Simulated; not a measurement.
# O6TmTa2, a composed functional: a self-consistent calculation at fixed positions

Program: an electronic-structure code (development build), plane waves with its own PAW datasets. The cell is a known structure type with other elements put in, at an estimated volume. It was generated, and needn't be a real material.

## Input

Lengths are in Å, energies in eV and positions fractional. Keys for the starting density, mixing and convergence are left out.

```yaml
crystal:
  lattice:
    - [3.728494, 0.0, 0.0]
    - [0.0, 3.728494, 0.0]
    - [0.0, 0.0, 7.497185]
  atoms:
    - { symbol: O, position: [0.0, 0.5, 0.221] }
    - { symbol: O, position: [0.0, 0.5, 0.779] }
    - { symbol: O, position: [0.5, 0.5, 0.5] }
    - { symbol: O, position: [0.5, 0.5, 0.0] }
    - { symbol: Tm, position: [0.0, 0.0, 0.0] }
    - { symbol: O, position: [0.5, 0.0, 0.224] }
    - { symbol: O, position: [0.5, 0.0, 0.776] }
    - { symbol: Ta, position: [0.5, 0.5, 0.2595] }
    - { symbol: Ta, position: [0.5, 0.5, 0.7405] }
kpoints:
  mp_grid: { grid: [5, 5, 3], shift: [0.5, 0.5, 0.5] }
magnetization:
  spin_polarized: false
scf:
  occupations: { method: fermi_dirac }
  lower_state_search: standard
hamiltonian:
  pseudopotentials: { kind: paw }
  xc: { exchange: r2scan, correlation: pbe }
basis:
  ecutwfc: 500
```

## Result

- Free energy: -36227.9188 eV per cell, -4025.3243 eV per atom (its zero depends on the PAW datasets)
- Energy extrapolated to zero smearing: -36227.7585 eV per cell
- Valence electrons: 85
- k-points at the start of the run: 18
- Spin: not polarised

Electrons near each atom are the smooth valence density's integral over a sphere (radii in Å: O 0.95, Tm 1.40, Ta 1.40). The spheres may overlap, only waves up to 11 Å⁻¹ are summed, and the values aren't ionic charges.

| Atom | Electrons |
|---|---|
| O 1 | 6.00 |
| O 2 | 6.00 |
| O 3 | 6.03 |
| O 4 | 6.00 |
| Tm 5 | 20.95 |
| O 6 | 6.00 |
| O 7 | 6.00 |
| Ta 8 | 12.96 |
| Ta 9 | 12.96 |

Long-wave Fourier components of the smooth valence density, as its integral over the cell times exp(-iG·r), in electrons:

| h k l | d, Å | Re | Im |
|---|---|---|---|
| 0 0 1 | 7.497 | 23.9 | 0.00 |
| 0 0 2 | 3.749 | -7.09 | 0.00 |
| 0 1 0 | 3.728 | -8.41 | 0.00 |
| 1 0 0 | 3.728 | -8.41 | 0.00 |
| 0 1 1 | 3.338 | 17.4 | 0.00 |
| 0 1 -1 | 3.338 | 17.4 | 0.00 |
| 1 0 1 | 3.338 | 17.8 | 0.00 |
| 1 0 -1 | 3.338 | 17.8 | 0.00 |
| 0 1 2 | 2.643 | 17.2 | 0.00 |
| 0 1 -2 | 2.643 | 17.2 | 0.00 |
| 1 0 2 | 2.643 | 17.4 | 0.00 |
| 1 0 -2 | 2.643 | 17.4 | 0.00 |
| 1 1 0 | 2.636 | 17.3 | 0.00 |
| 1 -1 0 | 2.636 | 17.3 | 0.00 |

This state isn't known to be the ground state.
